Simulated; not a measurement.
# Fe2N4C2, PBE: a self-consistent calculation at fixed positions

Program: an electronic-structure code (development build), plane waves with its own PAW datasets. The cell is disordered. It was generated, and needn't be a real material.

## Input

Lengths are in Å, energies in eV and positions fractional. Keys for the starting density, mixing and convergence are left out.

```yaml
crystal:
  lattice:
    - [4.392393, -0.097203, 0.128296]
    - [0.332011, 4.727498, -1.50641]
    - [-0.231332, -0.494413, 4.840837]
  atoms:
    - { symbol: Fe, position: [0.098232, 0.880689, 0.236616] }
    - { symbol: Fe, position: [0.443372, 0.382607, 0.270628] }
    - { symbol: "N", position: [0.81413, 0.299171, 0.616699] }
    - { symbol: "N", position: [0.635694, 0.641433, 0.97202] }
    - { symbol: "N", position: [0.37442, 0.869847, 0.788364] }
    - { symbol: "N", position: [0.015553, 0.160573, 0.916216] }
    - { symbol: C, position: [0.243628, 0.436451, 0.772427] }
    - { symbol: C, position: [0.927326, 0.725319, 0.656044] }
kpoints:
  mp_grid: { grid: [4, 4, 4], shift: [0.5, 0.5, 0.0] }
magnetization:
  spin_polarized: false
scf:
  occupations: { method: fermi_dirac }
  lower_state_search: "off"
hamiltonian:
  pseudopotentials: { kind: paw }
  xc: pbe
basis:
  ecutwfc: 420
```

## Result

- Free energy: -10972.3280 eV per cell, -1371.5410 eV per atom (its zero depends on the PAW datasets)
- Energy extrapolated to zero smearing: -10972.0868 eV per cell
- Valence electrons: 60
- k-points at the start of the run: 32
- Spin: not polarised

Electrons near each atom are the smooth valence density's integral over a sphere (radii in Å: Fe 1.40, N 1.02, C 1.06). The spheres may overlap, only waves up to 11 Å⁻¹ are summed, and the values aren't ionic charges.

| Atom | Electrons |
|---|---|
| Fe 1 | 14.97 |
| Fe 2 | 14.91 |
| N 3 | 4.33 |
| N 4 | 4.33 |
| N 5 | 4.29 |
| N 6 | 4.33 |
| C 7 | 3.15 |
| C 8 | 3.08 |

Long-wave Fourier components of the smooth valence density, as the integral over the cell of the density times exp(-iG·r), in electrons:

| h k l | d, Å | Re | Im |
|---|---|---|---|
| 0 1 0 | 4.554 | -2.19 | 0.70 |
| 0 0 1 | 4.463 | 3.60 | -11.8 |
| 1 0 0 | 4.392 | 1.22 | -10.5 |
| 0 1 -1 | 4.116 | 3.01 | 4.20 |
| 1 1 0 | 3.215 | 18.3 | 4.08 |
| 1 0 -1 | 3.133 | 9.69 | -4.44 |
| 1 0 1 | 3.128 | -9.03 | 1.31 |
| 1 -1 0 | 3.110 | 13.2 | -12.4 |
| 1 1 -1 | 3.052 | -14.9 | 9.23 |
| 1 -1 1 | 2.958 | -12.0 | -12.0 |
| 0 1 1 | 2.694 | 2.30 | 3.11 |
| 0 2 -1 | 2.467 | -16.1 | -1.12 |
| 0 1 -2 | 2.424 | -3.46 | -0.25 |
| 1 1 1 | 2.316 | 12.0 | -18.4 |

This state isn't known to be the ground state. Spin polarisation was switched off, and a magnetic state may lie much lower.
